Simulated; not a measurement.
# Pr2O2Tl2, a composed functional: a self-consistent calculation at fixed positions

Program: an electronic-structure code (development build), plane waves with its own PAW datasets. The cell is a known structure type with other elements put in, at an estimated volume. It was generated, and needn't be a real material.

## Input

Lengths are in Å, energies in eV and positions fractional. Keys for the starting density, mixing and convergence are left out.

```yaml
crystal:
  lattice:
    - [4.07252126, 0.0, 0.0]
    - [0.0, 4.07252126, 0.0]
    - [0.0, 0.0, 6.84617798]
  atoms:
    - { symbol: Pr, position: [0.0, 0.5, 0.18] }
    - { symbol: Pr, position: [0.5, 0.0, 0.82] }
    - { symbol: O, position: [0.0, 0.0, 0.0] }
    - { symbol: O, position: [0.5, 0.5, 0.0] }
    - { symbol: Tl, position: [0.0, 0.5, 0.64] }
    - { symbol: Tl, position: [0.5, 0.0, 0.36] }
kpoints:
  mp_grid: { grid: [5, 5, 3], shift: [0.0, 0.0, 0.5] }
magnetization:
  spin_polarized: false
scf:
  occupations: { method: gaussian, width: 0.0542 }
  lower_state_search: "off"
hamiltonian:
  pseudopotentials: { kind: paw }
  xc: { exchange: { rpbe: 0.28, rpw86: 0.72 }, correlation: pbe }
basis:
  ecutwfc: 420
```

## Result

- Free energy: -38122.5975 eV per cell, -6353.7662 eV per atom (its zero depends on the PAW datasets)
- Energy extrapolated to zero smearing: -38122.5771 eV per cell
- Valence electrons: 64
- k-points at the start of the run: 12
- Spin: not polarised

Electrons near each atom are the smooth valence density's integral over a sphere (radii in Å: Pr 1.40, O 0.95, Tl 1.40). The spheres may overlap, only waves up to 11 Å⁻¹ are summed, and the values aren't ionic charges.

| Atom | Electrons |
|---|---|
| Pr 1 | 10.56 |
| Pr 2 | 10.56 |
| O 3 | 5.68 |
| O 4 | 5.68 |
| Tl 5 | 11.45 |
| Tl 6 | 11.45 |

Long-wave Fourier components of the smooth valence density, as its integral over the cell times exp(-iG·r), in electrons:

| h k l | d, Å | Re | Im |
|---|---|---|---|
| 0 0 1 | 6.846 | 6.11 | 0.00 |
| 0 0 2 | 3.423 | -1.75 | 0.00 |
| 1 1 0 | 2.880 | -14.9 | 0.00 |
| 1 -1 0 | 2.880 | -14.9 | 0.00 |
| 1 1 1 | 2.654 | 11.9 | 0.00 |
| 1 1 -1 | 2.654 | 11.9 | 0.00 |
| 1 -1 1 | 2.654 | 11.9 | 0.00 |
| 1 -1 -1 | 2.654 | 11.9 | 0.00 |
| 0 1 2 | 2.620 | 0.00 | 18.5 |
| 0 1 -2 | 2.620 | 0.00 | -18.5 |
| 1 0 2 | 2.620 | 0.00 | -18.5 |
| 1 0 -2 | 2.620 | 0.00 | 18.5 |
| 0 0 3 | 2.282 | 8.90 | 0.00 |
| 1 1 2 | 2.204 | 12.7 | 0.00 |

This state isn't known to be the ground state.
